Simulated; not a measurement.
# Ag4ScPt3Ce3Mg3, a composed functional: a self-consistent calculation at fixed positions

Program: an electronic-structure code (development build), plane waves with its own PAW datasets. The cell is a stack of two films. It was generated, and needn't be a real material.

## Input

Lengths are in Å, energies in eV and positions fractional. Keys for the starting density, mixing and convergence are left out.

```yaml
crystal:
  lattice:
    - [4.597886, -0.039421, -0.016351]
    - [-1.284586, 7.43344, -0.10222]
    - [-0.033453, -0.135515, 9.392968]
  atoms:
    - { symbol: Ag, position: [0.414582, 0.725212, 0.12913] }
    - { symbol: Ag, position: [0.023014, 0.927223, 0.113983] }
    - { symbol: Ag, position: [0.803487, 0.537599, 0.126599] }
    - { symbol: Ag, position: [0.217019, 0.33595, 0.136991] }
    - { symbol: Sc, position: [0.616044, 0.131231, 0.140078] }
    - { symbol: Pt, position: [0.453683, 0.315063, 0.763246] }
    - { symbol: Ce, position: [0.455988, 0.727839, 0.758416] }
    - { symbol: Ce, position: [0.476142, 0.115046, 0.496341] }
    - { symbol: Ce, position: [0.472986, 0.615887, 0.393888] }
    - { symbol: Mg, position: [0.941148, 0.083861, 0.787215] }
    - { symbol: Mg, position: [0.983045, 0.444902, 0.92404] }
    - { symbol: Mg, position: [0.960449, 0.429139, 0.613082] }
    - { symbol: Pt, position: [0.948425, 0.333643, 0.350081] }
    - { symbol: Pt, position: [0.936724, 0.836513, 0.568485] }
kpoints:
  mp_grid: { grid: [4, 3, 2], shift: [0.0, 0.0, 0.5] }
magnetization:
  spin_polarized: false
scf:
  occupations: { method: fermi_dirac }
  lower_state_search: standard
hamiltonian:
  pseudopotentials: { kind: paw }
  xc: { exchange: r2scan, correlation: pbe }
basis:
  ecutwfc: 500
```

## Result

- Free energy: -95706.3838 eV per cell, -6836.1703 eV per atom (its zero depends on the PAW datasets)
- Energy extrapolated to zero smearing: -95706.0203 eV per cell
- Valence electrons: 207
- k-points at the start of the run: 12
- Spin: not polarised

Electrons near each atom are the smooth valence density's integral over a sphere (radii in Å: Ag 1.40, Sc 1.40, Pt 1.40, Ce 1.40, Mg 1.40). The spheres may overlap, only waves up to 11 Å⁻¹ are summed, and the values aren't ionic charges.

| Atom | Electrons |
|---|---|
| Ag 1 | 18.33 |
| Ag 2 | 18.11 |
| Ag 3 | 18.40 |
| Ag 4 | 18.47 |
| Sc 5 | 9.50 |
| Pt 6 | 16.96 |
| Ce 7 | 9.29 |
| Ce 8 | 9.29 |
| Ce 9 | 9.35 |
| Mg 10 | 8.94 |
| Mg 11 | 9.33 |
| Mg 12 | 9.13 |
| Pt 13 | 17.24 |
| Pt 14 | 16.99 |

Long-wave Fourier components of the smooth valence density, as its integral over the cell times exp(-iG·r), in electrons:

| h k l | d, Å | Re | Im |
|---|---|---|---|
| 0 0 1 | 9.390 | 17.9 | -25.6 |
| 0 1 0 | 7.420 | -23.2 | -10.2 |
| 0 1 -1 | 5.905 | -12.3 | -8.51 |
| 0 1 1 | 5.742 | -3.43 | 11.7 |
| 0 0 2 | 4.695 | -11.8 | -55.4 |
| 1 0 0 | 4.524 | 19.5 | 2.20 |
| 1 -1 0 | 4.212 | 6.72 | 7.17 |
| 1 0 -1 | 4.095 | 0.76 | -2.90 |
| 1 0 1 | 4.056 | -3.66 | -15.6 |
| 0 1 -2 | 4.020 | -16.9 | 25.3 |
| 0 1 2 | 3.917 | 31.5 | 10.7 |
| 1 -1 1 | 3.850 | 14.8 | 11.7 |
| 1 -1 -1 | 3.836 | -5.51 | -5.36 |
| 0 2 0 | 3.710 | -10.4 | 28.3 |

This state isn't known to be the ground state.
